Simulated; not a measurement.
# AlPGa4, a composed functional: a self-consistent calculation at fixed positions

Program: an electronic-structure code (development build), plane waves with its own PAW datasets. The cell is a known structure type with other elements put in, at an estimated volume. It was generated, and needn't be a real material.

## Input

Lengths are in Å, energies in eV and positions fractional. Keys for the starting density, mixing and convergence are left out.

```yaml
crystal:
  lattice:
    - [-2.940916, 2.940916, 4.002071]
    - [2.940916, -2.940916, 4.002071]
    - [2.940916, 2.940916, -4.002071]
  atoms:
    - { symbol: Al, position: [0.0, 0.0, 0.0] }
    - { symbol: P, position: [0.25, 0.75, 0.5] }
    - { symbol: Ga, position: [0.368, 0.3899, 0.4979] }
    - { symbol: Ga, position: [0.6101, 0.108, 0.9781] }
    - { symbol: Ga, position: [0.892, 0.8701, 0.5021] }
    - { symbol: Ga, position: [0.1299, 0.632, 0.0219] }
kpoints:
  mp_grid: { grid: [2, 2, 3], shift: [0, 0, 0] }
magnetization:
  spin_polarized: false
scf:
  occupations: { method: fermi_dirac, width: 0.0159 }
hamiltonian:
  pseudopotentials: { kind: paw }
  xc:
    exchange: hjs_pbesol
    correlation: pbesol
    exx: { coeff: 0.339, omega: 0.155 }
basis:
  ecutwfc: 420
```

## Result

The hybrid ran on the mesh above. Its free energy and density were then corrected to a 4×4×4 mesh, by adding the change that a PBEsol run showed between the two meshes.

- Free energy: -16309.8968 eV per cell, -2718.3161 eV per atom (its zero depends on the PAW datasets)
- Valence electrons: 60
- k-points at the start of the run: 8
- Spin: not polarised

Electrons near each atom are the smooth valence density's integral over a sphere (radii in Å: Al 1.40, P 1.39, Ga 1.40). The spheres may overlap, only waves up to 11 Å⁻¹ are summed, and the values aren't ionic charges.

| Atom | Electrons |
|---|---|
| Al 1 | 2.42 |
| P 2 | 5.07 |
| Ga 3 | 12.01 |
| Ga 4 | 12.02 |
| Ga 5 | 12.01 |
| Ga 6 | 12.01 |

Long-wave Fourier components of the smooth valence density, as its integral over the cell times exp(-iG·r), in electrons:

| h k l | d, Å | Re | Im |
|---|---|---|---|
| 0 1 0 | 4.740 | 1.78 | 5.52 |
| 0 1 -1 | 4.740 | 1.79 | -5.53 |
| 1 0 0 | 4.740 | 1.78 | -5.52 |
| 1 0 -1 | 4.740 | 1.79 | 5.52 |
| 0 0 1 | 4.159 | -1.91 | 0.01 |
| 1 -1 0 | 4.159 | -1.90 | 0.00 |
| 1 1 -1 | 4.002 | -4.16 | 0.01 |
| 1 -1 1 | 2.941 | -33.1 | 0.00 |
| 1 -1 -1 | 2.941 | -33.1 | 0.01 |
| 0 2 -1 | 2.884 | 2.11 | -35.2 |
| 1 1 0 | 2.884 | 2.13 | 35.2 |
| 1 1 -2 | 2.884 | 2.12 | 35.3 |
| 2 0 -1 | 2.884 | 2.10 | -35.2 |
| 0 1 1 | 2.499 | 2.83 | 0.94 |

This state isn't known to be the ground state.
